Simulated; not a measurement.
# Ca4Au4Pb2, PBE: a self-consistent calculation at fixed positions

Program: an electronic-structure code (development build), plane waves with its own PAW datasets. The cell is strained, with displaced atoms. It was generated, and needn't be a real material.

## Input

Lengths are in Å, energies in eV and positions fractional. Keys for the starting density, mixing and convergence are left out.

```yaml
crystal:
  lattice:
    - [8.047994, 0.053909, 0.069607]
    - [0.053909, 8.222162, -0.052928]
    - [0.033127, -0.025189, 3.891349]
  atoms:
    - { symbol: Ca, position: [0.172186, 0.662517, 0.516539] }
    - { symbol: Ca, position: [0.333486, 0.201102, 0.521334] }
    - { symbol: Ca, position: [0.852983, 0.33504, 0.469142] }
    - { symbol: Ca, position: [0.697167, 0.823358, 0.529909] }
    - { symbol: Au, position: [0.598091, 0.108716, 0.992557] }
    - { symbol: Au, position: [0.881048, 0.62257, 0.040039] }
    - { symbol: Au, position: [0.347758, 0.871392, 0.960143] }
    - { symbol: Au, position: [0.102459, 0.388332, 0.056557] }
    - { symbol: Pb, position: [0.005957, 0.006487, 0.957723] }
    - { symbol: Pb, position: [0.524864, 0.483687, 0.98305] }
kpoints:
  mp_grid: { grid: [3, 3, 5], shift: [0.5, 0.5, 0.5] }
magnetization:
  spin_polarized: false
scf:
  occupations: { method: fermi_dirac, width: 0.0129 }
  lower_state_search: "off"
hamiltonian:
  pseudopotentials: { kind: paw }
  xc: pbe
basis:
  ecutwfc: 420
```

## Result

- Free energy: -83683.8265 eV per cell, -8368.3827 eV per atom (its zero depends on the PAW datasets)
- Energy extrapolated to zero smearing: -83683.8252 eV per cell
- Valence electrons: 144
- k-points at the start of the run: 23
- Spin: not polarised

Electrons near each atom are the smooth valence density's integral over a sphere (radii in Å: Ca 1.40, Au 1.40, Pb 1.40). The spheres may overlap, only waves up to 11 Å⁻¹ are summed, and the values aren't ionic charges.

| Atom | Electrons |
|---|---|
| Ca 1 | 8.49 |
| Ca 2 | 8.45 |
| Ca 3 | 8.54 |
| Ca 4 | 8.43 |
| Au 5 | 17.83 |
| Au 6 | 17.95 |
| Au 7 | 17.82 |
| Au 8 | 17.98 |
| Pb 9 | 12.01 |
| Pb 10 | 12.01 |

Long-wave Fourier components of the smooth valence density, as its integral over the cell times exp(-iG·r), in electrons:

| h k l | d, Å | Re | Im |
|---|---|---|---|
| 0 1 0 | 8.221 | -2.75 | 0.14 |
| 1 0 0 | 8.047 | 4.82 | -1.38 |
| 1 1 0 | 5.790 | -20.1 | -0.10 |
| 1 -1 0 | 5.712 | -19.8 | -5.66 |
| 0 2 0 | 4.111 | 8.03 | 2.73 |
| 2 0 0 | 4.023 | 9.30 | -0.55 |
| 0 0 1 | 3.891 | 46.6 | 0.72 |
| 1 2 0 | 3.681 | 19.3 | 5.30 |
| 1 -2 0 | 3.641 | -16.9 | 0.89 |
| 2 1 0 | 3.633 | -19.9 | -11.5 |
| 2 -1 0 | 3.595 | 13.3 | 12.9 |
| 0 1 -1 | 3.535 | 6.41 | -10.1 |
| 1 0 1 | 3.527 | 2.37 | -8.87 |
| 0 1 1 | 3.499 | -2.35 | 12.1 |

This state isn't known to be the ground state.
